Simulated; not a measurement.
# Si2Mg2Ce, LDA: a self-consistent calculation at fixed positions

Program: an electronic-structure code (development build), plane waves with its own PAW datasets. The cell is a crystal's, with a point defect. It was generated, and needn't be a real material.

## Input

Lengths are in Å, energies in eV and positions fractional. Keys for the starting density, mixing and convergence are left out.

```yaml
crystal:
  lattice:
    - [0.014353, 4.208551, -0.010011]
    - [4.234975, 0.014353, -0.01539]
    - [2.142933, 2.123335, -5.039737]
  atoms:
    - { symbol: Si, position: [0.36205, 0.382895, 0.235481] }
    - { symbol: Mg, position: [0.62531, 0.660804, 0.720205] }
    - { symbol: Si, position: [0.760813, 0.273758, 0.467691] }
    - { symbol: Mg, position: [0.21322, 0.768998, 0.503694] }
    - { symbol: Ce, position: [0.966553, 0.97041, 0.989975] }
kpoints:
  mp_grid: { grid: [5, 5, 4], shift: [0.0, 0.5, 0.0] }
magnetization:
  spin_polarized: false
scf:
  occupations: { method: cold, width: 0.0517 }
  lower_state_search: "off"
hamiltonian:
  pseudopotentials: { kind: paw }
  xc: lda
basis:
  ecutwfc: 420
```

## Result

- Free energy: -11417.5079 eV per cell, -2283.5016 eV per atom (its zero depends on the PAW datasets)
- Energy extrapolated to zero smearing: -11417.5073 eV per cell
- Valence electrons: 40
- k-points at the start of the run: 51
- Spin: not polarised

Electrons near each atom are the smooth valence density's integral over a sphere (radii in Å: Si 1.40, Mg 1.40, Ce 1.40). The spheres may overlap, only waves up to 11 Å⁻¹ are summed, and the values aren't ionic charges.

| Atom | Electrons |
|---|---|
| Si 1 | 3.58 |
| Mg 2 | 9.55 |
| Si 3 | 3.58 |
| Mg 4 | 9.49 |
| Ce 5 | 9.41 |

Long-wave Fourier components of the smooth valence density, as its integral over the cell times exp(-iG·r), in electrons:

| h k l | d, Å | Re | Im |
|---|---|---|---|
| 0 0 1 | 5.027 | -4.20 | 6.08 |
| 0 1 1 | 3.913 | -2.14 | -8.42 |
| 0 1 0 | 3.893 | 1.45 | 12.7 |
| 1 0 1 | 3.889 | -1.12 | 2.23 |
| 1 0 0 | 3.876 | 1.55 | -0.26 |
| 1 1 1 | 2.995 | 4.01 | 1.29 |
| 1 -1 0 | 2.975 | 4.68 | -0.72 |
| 0 1 2 | 2.637 | 10.5 | 3.51 |
| 1 0 2 | 2.628 | 10.8 | -6.75 |
| 0 1 -1 | 2.619 | 9.63 | -3.61 |
| 1 0 -1 | 2.616 | 7.59 | 9.47 |
| 1 1 2 | 2.583 | 9.33 | 8.08 |
| 1 1 0 | 2.564 | 8.64 | -3.91 |
| 1 -1 -1 | 2.562 | 10.2 | -3.73 |

This state isn't known to be the ground state.
